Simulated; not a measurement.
# CuZn3As3, a composed functional: a self-consistent calculation at fixed positions

Program: an electronic-structure code (development build), plane waves with its own PAW datasets. The cell is a crystal's, with a point defect. It was generated, and needn't be a real material.

## Input

Lengths are in Å, energies in eV and positions fractional. Keys for the starting density, mixing and convergence are left out.

```yaml
crystal:
  lattice:
    - [2.155597, 3.604821, -0.073839]
    - [-1.89579, 3.454821, -0.022382]
    - [-0.221782, -2.499157, 11.156261]
  atoms:
    - { symbol: Cu, position: [0.481037, 0.439868, 0.499599] }
    - { symbol: Zn, position: [0.048798, 0.103833, 0.269386] }
    - { symbol: Zn, position: [0.907327, 0.880124, 0.718479] }
    - { symbol: Zn, position: [0.681901, 0.731952, 0.101063] }
    - { symbol: As, position: [0.192799, 0.233578, 0.681223] }
    - { symbol: As, position: [0.773566, 0.770313, 0.330316] }
    - { symbol: As, position: [0.99053, 0.019577, 0.000504] }
kpoints:
  mp_grid: { grid: [5, 5, 2], shift: [0.5, 0.0, 0.0] }
magnetization:
  spin_polarized: false
scf:
  occupations: { method: fermi_dirac }
  lower_state_search: "off"
hamiltonian:
  pseudopotentials: { kind: paw }
  xc: { exchange: r2scan, correlation: pbesol }
basis:
  ecutwfc: 500
```

## Result

- Free energy: -31236.4628 eV per cell, -4462.3518 eV per atom (its zero depends on the PAW datasets)
- Energy extrapolated to zero smearing: -31236.3770 eV per cell
- Valence electrons: 100
- k-points at the start of the run: 26
- Spin: not polarised

Electrons near each atom are the smooth valence density's integral over a sphere (radii in Å: Cu 1.40, Zn 1.40, As 1.40). The spheres may overlap, only waves up to 11 Å⁻¹ are summed, and the values aren't ionic charges.

| Atom | Electrons |
|---|---|
| Cu 1 | 17.90 |
| Zn 2 | 11.32 |
| Zn 3 | 11.38 |
| Zn 4 | 11.19 |
| As 5 | 14.19 |
| As 6 | 14.23 |
| As 7 | 13.87 |

Long-wave Fourier components of the smooth valence density, as its integral over the cell times exp(-iG·r), in electrons:

| h k l | d, Å | Re | Im |
|---|---|---|---|
| 0 0 1 | 11.119 | -11.5 | -6.62 |
| 0 0 2 | 5.559 | -1.92 | -10.5 |
| 0 0 3 | 3.706 | 23.4 | -10.5 |
| 1 0 0 | 3.588 | 13.8 | 10.0 |
| 1 0 -1 | 3.565 | 1.98 | 4.41 |
| 1 1 -1 | 3.512 | 11.0 | -13.8 |
| 1 1 0 | 3.428 | 3.55 | 1.47 |
| 0 1 0 | 3.385 | 11.6 | 2.56 |
| 0 1 -1 | 3.327 | 7.69 | 10.5 |
| 1 0 1 | 3.282 | 33.5 | 10.4 |
| 1 1 -2 | 3.274 | 31.8 | -0.35 |
| 1 0 -2 | 3.230 | -17.3 | -0.81 |
| 0 1 1 | 3.157 | 32.6 | 9.70 |
| 1 1 1 | 3.082 | -12.1 | -9.82 |

This state isn't known to be the ground state.
